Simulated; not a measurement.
# Zn5Ni5Hg2F4, a composed functional: a self-consistent calculation at fixed positions

Program: an electronic-structure code (development build), plane waves with its own PAW datasets. The cell is a stack of two films. It was generated, and needn't be a real material.

## Input

Lengths are in Å, energies in eV and positions fractional. Keys for the starting density, mixing and convergence are left out.

```yaml
crystal:
  lattice:
    - [3.948954, -0.011027, -0.003304]
    - [1.984027, -3.394262, -0.012083]
    - [-0.019201, 0.069988, 23.00287]
  atoms:
    - { symbol: Zn, position: [0.686669, 0.805383, 0.095119] }
    - { symbol: Zn, position: [0.011196, 0.202155, 0.220812] }
    - { symbol: Zn, position: [0.324797, 0.498692, 0.359717] }
    - { symbol: Zn, position: [0.655399, 0.866363, 0.496793] }
    - { symbol: Zn, position: [0.972605, 0.222714, 0.621741] }
    - { symbol: Ni, position: [0.354144, 0.522955, 0.053956] }
    - { symbol: Ni, position: [0.625203, 0.882575, 0.191796] }
    - { symbol: Ni, position: [0.997976, 0.208597, 0.320861] }
    - { symbol: Ni, position: [0.330814, 0.451947, 0.453968] }
    - { symbol: Ni, position: [0.659089, 0.847048, 0.602323] }
    - { symbol: Hg, position: [0.72751, 0.439895, 0.757413] }
    - { symbol: Hg, position: [0.028685, 0.817325, 0.903189] }
    - { symbol: F, position: [0.013941, 0.839466, 0.797253] }
    - { symbol: F, position: [0.362937, 0.125299, 0.948387] }
    - { symbol: F, position: [0.387513, 0.132926, 0.72605] }
    - { symbol: F, position: [0.713041, 0.457085, 0.867085] }
kpoints:
  mp_grid: { grid: [5, 5, 1], shift: [0.5, 0.5, 0.5] }
magnetization:
  spin_polarized: false
scf:
  occupations: { method: fermi_dirac }
  lower_state_search: "off"
hamiltonian:
  pseudopotentials: { kind: paw }
  xc: { exchange: r2scan, correlation: pbesol }
basis:
  ecutwfc: 500
```

## Result

- Free energy: -76817.2356 eV per cell, -4801.0772 eV per atom (its zero depends on the PAW datasets)
- Energy extrapolated to zero smearing: -76817.0995 eV per cell
- Valence electrons: 218
- k-points at the start of the run: 13
- Spin: not polarised

Electrons near each atom are the smooth valence density's integral over a sphere (radii in Å: Zn 1.40, Ni 1.38, Hg 1.40, F 0.96). The spheres may overlap, only waves up to 11 Å⁻¹ are summed, and the values aren't ionic charges.

| Atom | Electrons |
|---|---|
| Zn 1 | 11.29 |
| Zn 2 | 11.36 |
| Zn 3 | 11.35 |
| Zn 4 | 11.20 |
| Zn 5 | 11.27 |
| Ni 6 | 17.14 |
| Ni 7 | 17.52 |
| Ni 8 | 17.36 |
| Ni 9 | 17.45 |
| Ni 10 | 17.50 |
| Hg 11 | 18.28 |
| Hg 12 | 18.20 |
| F 13 | 6.70 |
| F 14 | 6.64 |
| F 15 | 6.67 |
| F 16 | 6.69 |

Long-wave Fourier components of the smooth valence density, as its integral over the cell times exp(-iG·r), in electrons:

| h k l | d, Å | Re | Im |
|---|---|---|---|
| 0 0 1 | 23.003 | -2.49 | -0.72 |
| 0 0 2 | 11.501 | -7.49 | 1.60 |
| 0 0 3 | 7.668 | -8.08 | 0.08 |
| 0 0 4 | 5.751 | -8.18 | -3.11 |
| 0 0 5 | 4.601 | -0.39 | -0.93 |
| 0 0 6 | 3.834 | -27.9 | 2.14 |
| 1 1 0 | 3.420 | -11.3 | 2.32 |
| 1 0 0 | 3.404 | -6.37 | 15.1 |
| 0 1 0 | 3.389 | -2.71 | 5.35 |
| 1 1 -1 | 3.385 | 11.1 | -2.81 |
| 1 1 1 | 3.381 | 16.1 | 13.8 |
| 1 0 1 | 3.368 | -15.0 | 1.08 |
| 1 0 -1 | 3.366 | 22.2 | -6.87 |
| 0 1 -1 | 3.355 | 10.2 | 19.9 |

This state isn't known to be the ground state.
